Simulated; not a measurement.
# Te, r2SCAN: a self-consistent calculation at fixed positions

Program: an electronic-structure code (development build), plane waves with its own PAW datasets. The system is an isolated atom, molecule or cluster in a periodic box.

## Input

Lengths are in Å, energies in eV and positions fractional. Keys for the starting density, mixing and convergence are left out.

```yaml
crystal:
  lattice:
    - [11.995617, 0.0, 0.0]
    - [0.0, 11.150303, 0.0]
    - [0.0, 0.0, 11.33636]
  atoms:
    - { symbol: Te, position: [0.328218, 0.91254, 0.93723] }
kpoints:
  mp_grid: { grid: [1, 1, 1], shift: [0.0, 0.0, 0.0] }
magnetization:
  spin_polarized: false
scf:
  occupations: { method: fermi_dirac, width: 0.0674 }
  lower_state_search: "off"
hamiltonian:
  pseudopotentials: { kind: paw }
  xc: r2scan
basis:
  ecutwfc: 500
```

## Result

- Free energy: -6991.6424 eV per cell, -6991.6424 eV per atom (its zero depends on the PAW datasets)
- Energy extrapolated to zero smearing: -6991.5137 eV per cell
- Valence electrons: 16
- k-points at the start of the run: 1
- Spin: not polarised

Electrons near each atom are the smooth valence density's integral over a sphere (radii in Å: Te 1.40). The spheres may overlap, only waves up to 11 Å⁻¹ are summed, and the values aren't ionic charges.

| Atom | Electrons |
|---|---|
| Te 1 | 13.81 |

Long-wave Fourier components of the smooth valence density, as its integral over the cell times exp(-iG·r), in electrons:

| h k l | d, Å | Re | Im |
|---|---|---|---|
| 1 0 0 | 11.996 | -7.24 | -13.5 |
| 0 0 1 | 11.336 | 14.1 | 5.86 |
| 0 1 0 | 11.150 | 13.0 | 7.96 |
| 1 0 1 | 8.239 | -1.42 | -14.6 |
| 1 0 -1 | 8.239 | -11.3 | -9.27 |
| 1 1 0 | 8.167 | 0.85 | -14.6 |
| 1 -1 0 | 8.167 | -12.6 | -7.39 |
| 0 1 1 | 7.949 | 8.54 | 11.8 |
| 0 1 -1 | 7.949 | 14.4 | 2.25 |
| 1 1 1 | 6.626 | 6.12 | -12.6 |
| 1 1 -1 | 6.626 | -4.62 | -13.2 |
| 1 -1 1 | 6.626 | -8.44 | -11.2 |
| 1 -1 -1 | 6.626 | -13.9 | -1.89 |
| 2 0 0 | 5.998 | -7.56 | 11.3 |

This state isn't known to be the ground state.
